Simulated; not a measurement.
# Ge4O8, a composed functional: a self-consistent calculation at fixed positions

Program: an electronic-structure code (development build), plane waves with its own PAW datasets. The cell is a crystal's, with a point defect. It was generated, and needn't be a real material.

## Input

Lengths are in Å, energies in eV and positions fractional. Keys for the starting density, mixing and convergence are left out.

```yaml
crystal:
  lattice:
    - [-0.068093, 3.039856, 0.03151]
    - [6.305281, -1.657801, 0.015758]
    - [-0.771507, 1.454462, -7.754473]
  atoms:
    - { symbol: Ge, position: [0.993721, 0.000986, 0.00395] }
    - { symbol: Ge, position: [0.740162, 0.138361, 0.646888] }
    - { symbol: Ge, position: [0.233286, 0.841533, 0.370765] }
    - { symbol: Ge, position: [0.453356, 0.634258, 0.710239] }
    - { symbol: O, position: [0.129254, 0.099413, 0.794285] }
    - { symbol: O, position: [0.826782, 0.875139, 0.212615] }
    - { symbol: O, position: [0.657637, 0.823321, 0.538884] }
    - { symbol: O, position: [0.360258, 0.175347, 0.463559] }
    - { symbol: O, position: [0.449314, 0.804863, 0.919718] }
    - { symbol: O, position: [0.566821, 0.188531, 0.075196] }
    - { symbol: O, position: [0.889285, 0.475844, 0.689571] }
    - { symbol: O, position: [0.09042, 0.528178, 0.310663] }
kpoints:
  mp_grid: { grid: [6, 3, 3], shift: [0.0, 0.0, 0.5] }
magnetization:
  spin_polarized: false
scf:
  occupations: { method: methfessel_paxton, width: 0.0246 }
  lower_state_search: "off"
hamiltonian:
  pseudopotentials: { kind: paw }
  xc: { exchange: { slater: 0.48, rpw86: 0.52 }, correlation: pbe }
basis:
  ecutwfc: 420
```

## Result

- Free energy: -21503.1781 eV per cell, -1791.9315 eV per atom (its zero depends on the PAW datasets)
- Energy extrapolated to zero smearing: -21503.1782 eV per cell
- Valence electrons: 104
- k-points at the start of the run: 28
- Spin: not polarised

Electrons near each atom are the smooth valence density's integral over a sphere (radii in Å: Ge 1.40, O 0.95). The spheres may overlap, only waves up to 11 Å⁻¹ are summed, and the values aren't ionic charges.

| Atom | Electrons |
|---|---|
| Ge 1 | 14.13 |
| Ge 2 | 13.41 |
| Ge 3 | 13.51 |
| Ge 4 | 14.13 |
| O 5 | 5.76 |
| O 6 | 5.70 |
| O 7 | 5.76 |
| O 8 | 5.49 |
| O 9 | 5.69 |
| O 10 | 5.55 |
| O 11 | 5.75 |
| O 12 | 5.32 |

Long-wave Fourier components of the smooth valence density, as its integral over the cell times exp(-iG·r), in electrons:

| h k l | d, Å | Re | Im |
|---|---|---|---|
| 0 0 1 | 7.765 | -9.17 | 12.9 |
| 0 1 0 | 6.235 | 25.2 | 10.8 |
| 0 1 -1 | 5.118 | 2.33 | 2.15 |
| 0 1 1 | 4.640 | 16.2 | -9.19 |
| 0 0 2 | 3.883 | -3.58 | -4.84 |
| 0 1 -2 | 3.455 | 34.1 | -8.39 |
| 0 1 2 | 3.157 | 5.89 | -3.68 |
| 0 2 0 | 3.118 | 0.90 | -10.9 |
| 0 2 -1 | 2.999 | -14.2 | 0.15 |
| 1 -1 1 | 2.931 | -2.19 | 3.31 |
| 1 -1 0 | 2.927 | -2.74 | 8.65 |
| 1 0 0 | 2.893 | -0.51 | -0.37 |
| 1 0 1 | 2.847 | -1.97 | -7.64 |
| 0 2 1 | 2.798 | 32.8 | 2.90 |

This state isn't known to be the ground state.
